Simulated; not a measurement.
# LiSrSe2H2, BLYP: a self-consistent calculation at fixed positions

Program: an electronic-structure code (development build), plane waves with its own PAW datasets. The cell is a crystal's, with a point defect. It was generated, and needn't be a real material.

## Input

Lengths are in Å, energies in eV and positions fractional. Keys for the starting density, mixing and convergence are left out.

```yaml
crystal:
  lattice:
    - [-6.981391, -0.020049, 0.007872]
    - [-0.012674, -3.160761, 3.134777]
    - [0.005622, 3.195056, 3.169716]
  atoms:
    - { symbol: Li, position: [0.496268, 0.48218, 0.505875] }
    - { symbol: Sr, position: [0.006486, 0.503037, 0.49236] }
    - { symbol: Se, position: [0.257479, 0.480044, 0.017519] }
    - { symbol: Se, position: [0.722925, 0.026017, 0.486333] }
    - { symbol: H, position: [0.765325, 0.968013, 0.151843] }
    - { symbol: H, position: [0.263483, 0.151622, 0.019863] }
kpoints:
  mp_grid: { grid: [3, 4, 4], shift: [0.0, 0.5, 0.0] }
magnetization:
  spin_polarized: false
scf:
  occupations: { method: cold, width: 0.0465 }
  lower_state_search: "off"
hamiltonian:
  pseudopotentials: { kind: paw }
  xc: blyp
total_charge: -1
basis:
  ecutwfc: 420
```

## Result

- Free energy: -14750.1732 eV per cell, -2458.3622 eV per atom (its zero depends on the PAW datasets)
- Energy extrapolated to zero smearing: -14750.1732 eV per cell
- Valence electrons: 48
- k-points at the start of the run: 24
- Spin: not polarised

Electrons near each atom are the smooth valence density's integral over a sphere (radii in Å: Li 1.40, Sr 1.40, Se 1.40, H 0.66). The spheres may overlap, only waves up to 11 Å⁻¹ are summed, and the values aren't ionic charges.

| Atom | Electrons |
|---|---|
| Li 1 | 2.56 |
| Sr 2 | 8.20 |
| Se 3 | 15.38 |
| Se 4 | 15.27 |
| H 5 | 0.67 |
| H 6 | 0.73 |

Long-wave Fourier components of the smooth valence density, as its integral over the cell times exp(-iG·r), in electrons:

| h k l | d, Å | Re | Im |
|---|---|---|---|
| 1 0 0 | 6.981 | 2.53 | -0.57 |
| 0 0 1 | 4.500 | -7.56 | -3.57 |
| 0 1 0 | 4.452 | -7.55 | -4.38 |
| 1 0 -1 | 3.787 | -2.46 | -24.4 |
| 1 0 1 | 3.778 | -2.18 | -24.7 |
| 1 1 0 | 3.763 | -5.55 | 25.8 |
| 1 -1 0 | 3.744 | -4.99 | 24.0 |
| 2 0 0 | 3.491 | -17.2 | -2.97 |
| 0 1 -1 | 3.178 | -14.5 | 0.25 |
| 0 1 1 | 3.152 | -15.0 | -0.03 |
| 1 1 -1 | 2.898 | -1.31 | -1.00 |
| 1 -1 1 | 2.886 | 11.1 | 0.62 |
| 1 1 1 | 2.875 | 3.83 | 0.02 |
| 1 -1 -1 | 2.870 | 6.08 | 0.20 |

This state isn't known to be the ground state.
